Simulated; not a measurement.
# YbAs, r2SCAN: a self-consistent calculation at fixed positions

Program: an electronic-structure code (development build), plane waves with its own PAW datasets. The cell is a known structure type with other elements put in, at an estimated volume. It was generated, and needn't be a real material.

## Input

Lengths are in Å, energies in eV and positions fractional. Keys for the starting density, mixing and convergence are left out.

```yaml
crystal:
  lattice:
    - [0.0, 2.734955, 2.734955]
    - [2.734955, 0.0, 2.734955]
    - [2.734955, 2.734955, 0.0]
  atoms:
    - { symbol: Yb, position: [0.0, 0.0, 0.0] }
    - { symbol: As, position: [0.5, 0.5, 0.5] }
kpoints:
  mp_grid: { grid: [6, 6, 6], shift: [0.0, 0.0, 0.0] }
magnetization:
  spin_polarized: false
scf:
  occupations: { method: fermi_dirac }
  lower_state_search: "off"
hamiltonian:
  pseudopotentials: { kind: paw }
  xc: r2scan
basis:
  ecutwfc: 500
```

## Result

- Free energy: -18672.9833 eV per cell, -9336.4917 eV per atom (its zero depends on the PAW datasets)
- Energy extrapolated to zero smearing: -18672.9248 eV per cell
- Valence electrons: 39
- k-points at the start of the run: 16
- Spin: not polarised

Electrons near each atom are the smooth valence density's integral over a sphere (radii in Å: Yb 1.40, As 1.40). The spheres may overlap, only waves up to 11 Å⁻¹ are summed, and the values aren't ionic charges.

| Atom | Electrons |
|---|---|
| Yb 1 | 22.22 |
| As 2 | 14.46 |

Long-wave Fourier components of the smooth valence density, as its integral over the cell times exp(-iG·r), in electrons:

| h k l | d, Å | Re | Im |
|---|---|---|---|
| 0 0 1 | 3.158 | 6.40 | 0.00 |
| 0 1 0 | 3.158 | 6.40 | 0.00 |
| 1 0 0 | 3.158 | 6.40 | 0.00 |
| 1 1 1 | 3.158 | 6.40 | 0.00 |
| 0 1 1 | 2.735 | 25.0 | 0.00 |
| 1 0 1 | 2.735 | 25.0 | 0.00 |
| 1 1 0 | 2.735 | 25.0 | 0.00 |
| 0 1 -1 | 1.934 | 18.3 | 0.00 |
| 1 0 -1 | 1.934 | 18.3 | 0.00 |
| 1 1 2 | 1.934 | 18.3 | 0.00 |
| 1 2 1 | 1.934 | 18.3 | 0.00 |
| 1 -1 0 | 1.934 | 18.3 | 0.00 |
| 2 1 1 | 1.934 | 18.3 | 0.00 |
| 0 1 2 | 1.649 | 3.60 | 0.00 |

This state isn't known to be the ground state.
